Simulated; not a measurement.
# Mg8Yb4, PBE: a self-consistent calculation at fixed positions

Program: an electronic-structure code (development build), plane waves with its own PAW datasets. The cell is a known structure type with other elements put in, at an estimated volume. It was generated, and needn't be a real material.

## Input

Lengths are in Å, energies in eV and positions fractional. Keys for the starting density, mixing and convergence are left out.

```yaml
crystal:
  lattice:
    - [3.039409, 5.26441, 0.0]
    - [-3.039409, 5.26441, 0.0]
    - [0.0, 0.0, 9.823158]
  atoms:
    - { symbol: Mg, position: [0.8326, 0.8326, 0.25] }
    - { symbol: Mg, position: [0.1674, 0.6652, 0.75] }
    - { symbol: Mg, position: [0.3348, 0.8326, 0.25] }
    - { symbol: Mg, position: [0.1674, 0.1674, 0.75] }
    - { symbol: Mg, position: [0.8326, 0.3348, 0.25] }
    - { symbol: Mg, position: [0.6652, 0.1674, 0.75] }
    - { symbol: Yb, position: [0.3333, 0.3334, 0.06016] }
    - { symbol: Yb, position: [0.6666, 0.6667, 0.56016] }
    - { symbol: Yb, position: [0.3333, 0.3334, 0.43984] }
    - { symbol: Yb, position: [0.6667, 0.6667, 0.93984] }
    - { symbol: Mg, position: [0.0, 0.0, 0.0] }
    - { symbol: Mg, position: [0.0, 0.0, 0.5] }
kpoints:
  mp_grid: { grid: [4, 4, 2], shift: [0.0, 0.0, 0.5] }
magnetization:
  spin_polarized: false
scf:
  occupations: { method: methfessel_paxton, width: 0.0615 }
  lower_state_search: "off"
hamiltonian:
  pseudopotentials: { kind: paw }
  xc: pbe
basis:
  ecutwfc: 420
```

## Result

- Free energy: -70571.6144 eV per cell, -5880.9679 eV per atom (its zero depends on the PAW datasets)
- Energy extrapolated to zero smearing: -70571.6147 eV per cell
- Valence electrons: 176
- k-points at the start of the run: 10
- Spin: not polarised

Electrons near each atom are the smooth valence density's integral over a sphere (radii in Å: Mg 1.40, Yb 1.40). The spheres may overlap, only waves up to 11 Å⁻¹ are summed, and the values aren't ionic charges.

| Atom | Electrons |
|---|---|
| Mg 1 | 8.93 |
| Mg 2 | 8.93 |
| Mg 3 | 8.93 |
| Mg 4 | 8.93 |
| Mg 5 | 8.93 |
| Mg 6 | 8.93 |
| Yb 7 | 21.98 |
| Yb 8 | 21.98 |
| Yb 9 | 21.98 |
| Yb 10 | 21.98 |
| Mg 11 | 8.94 |
| Mg 12 | 8.94 |

Long-wave Fourier components of the smooth valence density, as its integral over the cell times exp(-iG·r), in electrons:

| h k l | d, Å | Re | Im |
|---|---|---|---|
| 0 1 0 | 5.264 | -15.6 | 0.01 |
| 1 0 0 | 5.264 | -15.6 | -0.01 |
| 1 1 0 | 5.264 | -15.6 | 0.01 |
| 0 0 2 | 4.912 | 25.0 | 0.00 |
| 0 1 1 | 4.640 | -10.8 | 0.01 |
| 0 1 -1 | 4.640 | 10.8 | -0.01 |
| 1 0 1 | 4.640 | -10.8 | 0.00 |
| 1 0 -1 | 4.640 | 10.8 | 0.01 |
| 1 1 1 | 4.640 | 10.8 | 0.00 |
| 1 1 -1 | 4.640 | -10.8 | 0.01 |
| 0 1 2 | 3.591 | -18.3 | 0.01 |
| 0 1 -2 | 3.591 | -18.3 | 0.01 |
| 1 0 2 | 3.591 | -18.3 | 0.00 |
| 1 0 -2 | 3.591 | -18.3 | -0.01 |

This state isn't known to be the ground state.
